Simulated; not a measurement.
# Os4Ho2, a composed functional: a self-consistent calculation at fixed positions

Program: an electronic-structure code (development build), plane waves with its own PAW datasets. The cell is a known structure type with other elements put in, at an estimated volume. It was generated, and needn't be a real material.

## Input

Lengths are in Å, energies in eV and positions fractional. Keys for the starting density, mixing and convergence are left out.

```yaml
crystal:
  lattice:
    - [0.0, 3.770318, 3.770318]
    - [3.770318, 0.0, 3.770318]
    - [3.770318, 3.770318, 0.0]
  atoms:
    - { symbol: Os, position: [0.625, 0.625, 0.625] }
    - { symbol: Os, position: [0.125, 0.625, 0.625] }
    - { symbol: Os, position: [0.625, 0.625, 0.125] }
    - { symbol: Os, position: [0.625, 0.125, 0.625] }
    - { symbol: Ho, position: [0.0, 0.0, 0.0] }
    - { symbol: Ho, position: [0.25, 0.25, 0.25] }
kpoints:
  mp_grid: { grid: [3, 3, 3], shift: [0, 0, 0] }
magnetization:
  spin_polarized: false
scf:
  occupations: { method: fermi_dirac }
hamiltonian:
  pseudopotentials: { kind: paw }
  xc:
    exchange: pbe
    correlation: pbe
    exx: { coeff: 0.315, omega: 0.123 }
basis:
  ecutwfc: 420
```

## Result

The hybrid ran on the mesh above. Its free energy and density were then corrected to a 4×4×4 mesh, by adding the change that a PBE run showed between the two meshes.

- Free energy: -68175.6006 eV per cell, -11362.6001 eV per atom (its zero depends on the PAW datasets)
- Valence electrons: 106
- Spin: not polarised

Electrons near each atom are the smooth valence density's integral over a sphere (radii in Å: Os 1.40, Ho 1.40). The spheres may overlap, only waves up to 11 Å⁻¹ are summed, and the values aren't ionic charges.

| Atom | Electrons |
|---|---|
| Os 1 | 15.03 |
| Os 2 | 15.03 |
| Os 3 | 15.04 |
| Os 4 | 15.04 |
| Ho 5 | 18.88 |
| Ho 6 | 18.88 |

Long-wave Fourier components of the smooth valence density, as the integral over the cell of the density times exp(-iG·r), in electrons:

| h k l | d, Å | Re | Im |
|---|---|---|---|
| 0 1 0 | 4.354 | -0.58 | 0.58 |
| 1 0 0 | 4.354 | -0.57 | 0.57 |
| 0 0 1 | 4.354 | -0.58 | 0.58 |
| 1 1 1 | 4.354 | -0.57 | -0.57 |
| 1 -1 0 | 2.666 | 24.4 | 0.00 |
| 0 1 -1 | 2.666 | 24.3 | 0.00 |
| 1 0 -1 | 2.666 | 24.4 | 0.00 |
| 1 2 1 | 2.666 | 24.4 | 0.00 |
| 2 1 1 | 2.666 | 24.4 | 0.00 |
| 1 1 2 | 2.666 | 24.4 | 0.00 |
| 0 2 1 | 2.274 | 19.6 | 19.6 |
| 1 1 -1 | 2.274 | 19.6 | -19.6 |
| 1 2 0 | 2.274 | 19.6 | 19.6 |
| 1 -1 1 | 2.274 | 19.6 | -19.6 |

This state isn't known to be the ground state. Spin polarisation was switched off, and a magnetic state may lie much lower.
